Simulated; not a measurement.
# Ta4Te4Se4Ge2, a composed functional: a self-consistent calculation at fixed positions

Program: an electronic-structure code (development build), plane waves with its own PAW datasets. The cell is a known structure type with other elements put in, at an estimated volume. It was generated, and needn't be a real material.

## Input

Lengths are in Å, energies in eV and positions fractional. Keys for the starting density, mixing and convergence are left out.

```yaml
crystal:
  lattice:
    - [6.768619, 0.0, 0.0]
    - [0.0, 6.648153, 0.0]
    - [-2.714372, 0.0, 8.144041]
  atoms:
    - { symbol: Ta, position: [0.24439, 0.25, 0.06045] }
    - { symbol: Ta, position: [0.75561, 0.75, 0.93955] }
    - { symbol: Te, position: [0.62101, 0.25, 0.41838] }
    - { symbol: Te, position: [0.37899, 0.75, 0.58162] }
    - { symbol: Se, position: [0.00214, 0.49511, 0.23956] }
    - { symbol: Se, position: [0.99786, 0.99511, 0.76044] }
    - { symbol: Se, position: [0.99786, 0.50489, 0.76044] }
    - { symbol: Se, position: [0.00214, 0.00489, 0.23956] }
    - { symbol: Ge, position: [0.7862, 0.25, 0.70409] }
    - { symbol: Ge, position: [0.2138, 0.75, 0.29591] }
    - { symbol: Ta, position: [0.21461, 0.25, 0.55179] }
    - { symbol: Ta, position: [0.78539, 0.75, 0.44821] }
    - { symbol: Te, position: [0.59793, 0.25, 0.88679] }
    - { symbol: Te, position: [0.40207, 0.75, 0.11321] }
kpoints:
  mp_grid: { grid: [3, 3, 3], shift: [0.0, 0.0, 0.0] }
magnetization:
  spin_polarized: false
scf:
  occupations: { method: fermi_dirac }
  lower_state_search: "off"
hamiltonian:
  pseudopotentials: { kind: paw }
  xc: { exchange: rpbe, correlation: pbe }
basis:
  ecutwfc: 420
```

## Result

- Free energy: -98221.6736 eV per cell, -7015.8338 eV per atom (its zero depends on the PAW datasets)
- Energy extrapolated to zero smearing: -98221.2796 eV per cell
- Valence electrons: 208
- k-points at the start of the run: 10
- Spin: not polarised

Electrons near each atom are the smooth valence density's integral over a sphere (radii in Å: Ta 1.40, Te 1.40, Se 1.40, Ge 1.40). The spheres may overlap, only waves up to 11 Å⁻¹ are summed, and the values aren't ionic charges.

| Atom | Electrons |
|---|---|
| Ta 1 | 10.69 |
| Ta 2 | 10.69 |
| Te 3 | 14.16 |
| Te 4 | 14.16 |
| Se 5 | 15.15 |
| Se 6 | 15.15 |
| Se 7 | 15.15 |
| Se 8 | 15.15 |
| Ge 9 | 13.92 |
| Ge 10 | 13.92 |
| Ta 11 | 10.67 |
| Ta 12 | 10.67 |
| Te 13 | 14.20 |
| Te 14 | 14.20 |

Long-wave Fourier components of the smooth valence density, as its integral over the cell times exp(-iG·r), in electrons:

| h k l | d, Å | Re | Im |
|---|---|---|---|
| 0 0 1 | 8.144 | -7.30 | 0.00 |
| 1 0 0 | 6.421 | 26.2 | 0.00 |
| 1 0 -1 | 6.059 | 25.2 | 0.00 |
| 0 1 1 | 5.150 | 24.6 | 0.00 |
| 0 1 -1 | 5.150 | -24.6 | 0.00 |
| 1 1 0 | 4.619 | 17.2 | 0.00 |
| 1 -1 0 | 4.619 | -17.2 | 0.00 |
| 1 1 -1 | 4.478 | -10.5 | 0.00 |
| 1 -1 -1 | 4.478 | 10.5 | 0.00 |
| 1 0 1 | 4.410 | -24.9 | 0.00 |
| 0 0 2 | 4.072 | -27.5 | 0.00 |
| 1 0 -2 | 4.070 | -25.5 | 0.00 |
| 1 1 1 | 3.675 | -9.40 | 0.00 |
| 1 -1 1 | 3.675 | 9.40 | 0.00 |

This state isn't known to be the ground state.
